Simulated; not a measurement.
# Pd3Cm, PBE: a self-consistent calculation at fixed positions

Program: an electronic-structure code (development build), plane waves with its own PAW datasets. The cell is disordered. It was generated, and needn't be a real material.

## Input

Lengths are in Å, energies in eV and positions fractional. Keys for the starting density, mixing and convergence are left out.

```yaml
crystal:
  lattice:
    - [4.589981, -0.053823, 0.52914]
    - [-0.353457, 4.144213, 0.7349]
    - [0.253627, 0.399704, 4.199401]
  atoms:
    - { symbol: Pd, position: [0.694068, 0.606, 0.689166] }
    - { symbol: Pd, position: [0.350862, 0.063403, 0.755445] }
    - { symbol: Pd, position: [0.251262, 0.687395, 0.374065] }
    - { symbol: Cm, position: [0.901998, 0.206813, 0.21503] }
kpoints:
  mp_grid: { grid: [4, 5, 5], shift: [0.5, 0.0, 0.0] }
magnetization:
  spin_polarized: false
scf:
  occupations: { method: fermi_dirac }
  lower_state_search: "off"
hamiltonian:
  pseudopotentials: { kind: paw }
  xc: pbe
basis:
  ecutwfc: 420
```

## Result

- Free energy: -37109.6979 eV per cell, -9277.4245 eV per atom (its zero depends on the PAW datasets)
- Energy extrapolated to zero smearing: -37109.3271 eV per cell
- Valence electrons: 72
- k-points at the start of the run: 50
- Spin: not polarised

Electrons near each atom are the smooth valence density's integral over a sphere (radii in Å: Pd 1.40, Cm 1.40). The spheres may overlap, only waves up to 11 Å⁻¹ are summed, and the values aren't ionic charges.

| Atom | Electrons |
|---|---|
| Pd 1 | 17.42 |
| Pd 2 | 17.38 |
| Pd 3 | 17.41 |
| Cm 4 | 15.56 |

Long-wave Fourier components of the smooth valence density, as its integral over the cell times exp(-iG·r), in electrons:

| h k l | d, Å | Re | Im |
|---|---|---|---|
| 1 0 0 | 4.516 | -3.09 | -5.15 |
| 0 1 0 | 4.045 | -0.18 | 4.30 |
| 0 0 1 | 3.998 | -11.9 | 5.03 |
| 0 1 1 | 3.348 | 4.06 | -10.4 |
| 1 0 1 | 3.342 | -0.51 | -14.5 |
| 1 -1 0 | 3.221 | -7.18 | -3.96 |
| 1 1 0 | 2.841 | 4.33 | -17.8 |
| 1 1 1 | 2.774 | 7.99 | -26.7 |
| 1 0 -1 | 2.735 | 6.19 | 21.2 |
| 1 -1 -1 | 2.612 | -22.7 | -14.6 |
| 0 1 -1 | 2.515 | 9.00 | -13.0 |
| 1 -1 1 | 2.416 | 25.7 | 14.4 |
| 2 0 0 | 2.258 | -15.8 | 9.11 |
| 2 0 1 | 2.159 | 11.4 | -1.00 |

This state isn't known to be the ground state.
